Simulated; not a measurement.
# Tl4Sm8, r2SCAN: a self-consistent calculation at fixed positions

Program: an electronic-structure code (development build), plane waves with its own PAW datasets. The cell matches entry 1541073 of the Crystallography Open Database, at 0.989 times its volume per atom.

## Input

Lengths are in Å, energies in eV and positions fractional. Keys for the starting density, mixing and convergence are left out.

```yaml
crystal:
  lattice:
    - [2.71215685, 4.69759514, 0.0]
    - [-2.71215685, 4.69759514, 6.75224946]
    - [5.4243137, 0.0, 6.75224946]
  atoms:
    - { symbol: Tl, position: [0.375, 0.2917, 0.9583] }
    - { symbol: Tl, position: [0.875, 0.7917, 0.4583] }
    - { symbol: Tl, position: [0.12495, 0.20835, 0.54165] }
    - { symbol: Tl, position: [0.62495, 0.70835, 0.04165] }
    - { symbol: Sm, position: [0.125, 0.5417, 0.2083], spin: 5.0 }
    - { symbol: Sm, position: [0.625, 0.0417, 0.7083], spin: 5.0 }
    - { symbol: Sm, position: [0.37495, 0.95835, 0.29165], spin: 5.0 }
    - { symbol: Sm, position: [0.87495, 0.45835, 0.79165], spin: 5.0 }
    - { symbol: Sm, position: [0.0, 0.0, 0.0], spin: 5.0 }
    - { symbol: Sm, position: [0.5, 0.5, 0.5], spin: 5.0 }
    - { symbol: Sm, position: [0.25, 0.75, 0.75], spin: 5.0 }
    - { symbol: Sm, position: [0.75, 0.25, 0.25], spin: 5.0 }
kpoints:
  mp_grid: { grid: [4, 3, 3], shift: [0.5, 0.0, 0.0] }
magnetization:
  spin_polarized: true
scf:
  occupations: { method: fermi_dirac }
hamiltonian:
  pseudopotentials: { kind: paw }
  xc: r2scan
basis:
  ecutwfc: 500
```

## Result

- Free energy: -111904.6593 eV per cell, -9325.3883 eV per atom (its zero depends on the PAW datasets)
- Energy extrapolated to zero smearing: -111904.2698 eV per cell
- Valence electrons: 180
- k-points at the start of the run: 18
- Spin: collinear
- Total spin moment of the cell: about 47.4 μB

Electrons near each atom are the smooth valence density's integral over a sphere (radii in Å: Tl 1.40, Sm 1.40). The spheres may overlap, only waves up to 11 Å⁻¹ are summed, and the values aren't ionic charges. The spin moments are the program's own, from other spheres that don't overlap.

| Atom | Electrons | Spin moment, μB |
|---|---|---|
| Tl 1 | 11.50 | -0.08 |
| Tl 2 | 11.50 | -0.08 |
| Tl 3 | 11.50 | -0.08 |
| Tl 4 | 11.50 | -0.08 |
| Sm 5 | 13.78 | 5.64 |
| Sm 6 | 13.78 | 5.64 |
| Sm 7 | 13.78 | 5.64 |
| Sm 8 | 13.78 | 5.64 |
| Sm 9 | 13.78 | 5.85 |
| Sm 10 | 13.78 | 5.85 |
| Sm 11 | 13.78 | 5.85 |
| Sm 12 | 13.78 | 5.85 |

Long-wave Fourier components of the smooth valence density, as its integral over the cell times exp(-iG·r), in electrons:

| h k l | d, Å | Re | Im |
|---|---|---|---|
| 1 1 0 | 4.698 | 4.13 | 0.01 |
| 0 1 -1 | 4.698 | 4.09 | 0.01 |
| 1 0 1 | 4.698 | 4.10 | -0.01 |
| 1 0 -1 | 3.856 | 6.53 | 0.00 |
| 1 2 1 | 3.856 | -6.52 | 0.00 |
| 0 0 2 | 3.856 | -6.52 | 0.00 |
| 0 2 0 | 3.856 | 6.52 | 0.00 |
| 1 -1 0 | 3.856 | -6.52 | 0.00 |
| 1 1 2 | 3.856 | 6.52 | 0.00 |
| 0 2 2 | 3.376 | -31.5 | 0.00 |
| 1 -1 -2 | 2.741 | 60.0 | 0.00 |
| 1 3 2 | 2.741 | 60.0 | -0.01 |
| 0 1 3 | 2.741 | 60.0 | 0.01 |
| 0 3 1 | 2.741 | 60.0 | -0.01 |

This state isn't known to be the ground state. An open f shell has many self-consistent states, and a run often ends in a higher one.
